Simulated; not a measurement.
# GaNb4S8, a composed functional +U: a self-consistent calculation at fixed positions

Program: an electronic-structure code (development build), plane waves with its own PAW datasets. The cell is strained, with displaced atoms. It was generated, and needn't be a real material.

## Input

Lengths are in Å, energies in eV and positions fractional. Keys for the starting density, mixing and convergence are left out.

```yaml
crystal:
  lattice:
    - [-0.067971, 4.896294, 4.987493]
    - [4.824594, -0.01386, 4.933382]
    - [4.851568, 4.869157, -0.040834]
  atoms:
    - { symbol: Ga, position: [0.020001, 0.003533, 0.98982] }
    - { symbol: Nb, position: [0.574698, 0.620278, 0.600436] }
    - { symbol: Nb, position: [0.172566, 0.583005, 0.619231] }
    - { symbol: Nb, position: [0.592656, 0.600706, 0.196416] }
    - { symbol: Nb, position: [0.604964, 0.179322, 0.603232] }
    - { symbol: S, position: [0.381251, 0.364586, 0.377539] }
    - { symbol: S, position: [0.912429, 0.341833, 0.36837] }
    - { symbol: S, position: [0.383704, 0.3579, 0.888502] }
    - { symbol: S, position: [0.369763, 0.91702, 0.360017] }
    - { symbol: S, position: [0.871918, 0.857846, 0.860859] }
    - { symbol: S, position: [0.393481, 0.861507, 0.853777] }
    - { symbol: S, position: [0.850169, 0.876712, 0.40893] }
    - { symbol: S, position: [0.883139, 0.373692, 0.868267] }
kpoints:
  mp_grid: { grid: [3, 3, 3], shift: [0.0, 0.5, 0.5] }
magnetization:
  spin_polarized: false
scf:
  occupations: { method: fermi_dirac }
  lower_state_search: "off"
hamiltonian:
  pseudopotentials: { kind: paw }
  xc: { exchange: { rpw86: 0.13, b88: 0.87 }, correlation: pbe }
  hubbard:
    projectors: all-electron-ortho-atomic
    sites: [{ species: Nb, l: d, u_eff: 2.86 }]
basis:
  ecutwfc: 420
```

## Result

- Free energy: -29329.2245 eV per cell, -2256.0942 eV per atom (its zero depends on the PAW datasets)
- Energy extrapolated to zero smearing: -29329.1426 eV per cell
- Valence electrons: 113
- k-points at the start of the run: 14
- Spin: not polarised

Electrons near each atom are the smooth valence density's integral over a sphere (radii in Å: Ga 1.40, Nb 1.40, S 1.32). The spheres may overlap, only waves up to 11 Å⁻¹ are summed, and the values aren't ionic charges.

| Atom | Electrons |
|---|---|
| Ga 1 | 12.51 |
| Nb 2 | 11.71 |
| Nb 3 | 11.65 |
| Nb 4 | 11.60 |
| Nb 5 | 11.84 |
| S 6 | 5.93 |
| S 7 | 5.45 |
| S 8 | 5.72 |
| S 9 | 5.57 |
| S 10 | 5.47 |
| S 11 | 5.61 |
| S 12 | 5.50 |
| S 13 | 5.60 |

Eigenvalues of the Hubbard occupation matrices (for one spin):

- Nb 2 4d: 0.36 0.37 0.41 0.42 0.51
- Nb 3 4d: 0.30 0.37 0.40 0.49 0.52
- Nb 4 4d: 0.34 0.36 0.41 0.44 0.52
- Nb 5 4d: 0.38 0.39 0.42 0.45 0.47

Long-wave Fourier components of the smooth valence density, as the integral over the cell of the density times exp(-iG·r), in electrons:

| h k l | d, Å | Re | Im |
|---|---|---|---|
| 1 0 0 | 5.731 | -10.7 | 6.39 |
| 0 0 1 | 5.688 | -10.8 | 11.4 |
| 0 1 0 | 5.648 | -7.90 | 7.22 |
| 1 1 1 | 5.626 | -9.30 | -11.9 |
| 1 1 0 | 4.980 | 17.3 | -0.55 |
| 1 0 1 | 4.889 | 20.7 | 0.17 |
| 0 1 1 | 4.871 | 16.2 | 0.31 |
| 1 0 -1 | 3.516 | 11.9 | -3.27 |
| 2 1 1 | 3.494 | 12.4 | -4.64 |
| 0 1 -1 | 3.485 | 11.9 | -0.21 |
| 1 -1 0 | 3.466 | 11.7 | 3.02 |
| 1 2 1 | 3.449 | 11.2 | 1.99 |
| 1 1 2 | 3.437 | 12.5 | 1.11 |
| 2 1 0 | 3.013 | 11.0 | 8.61 |

This state isn't known to be the ground state.
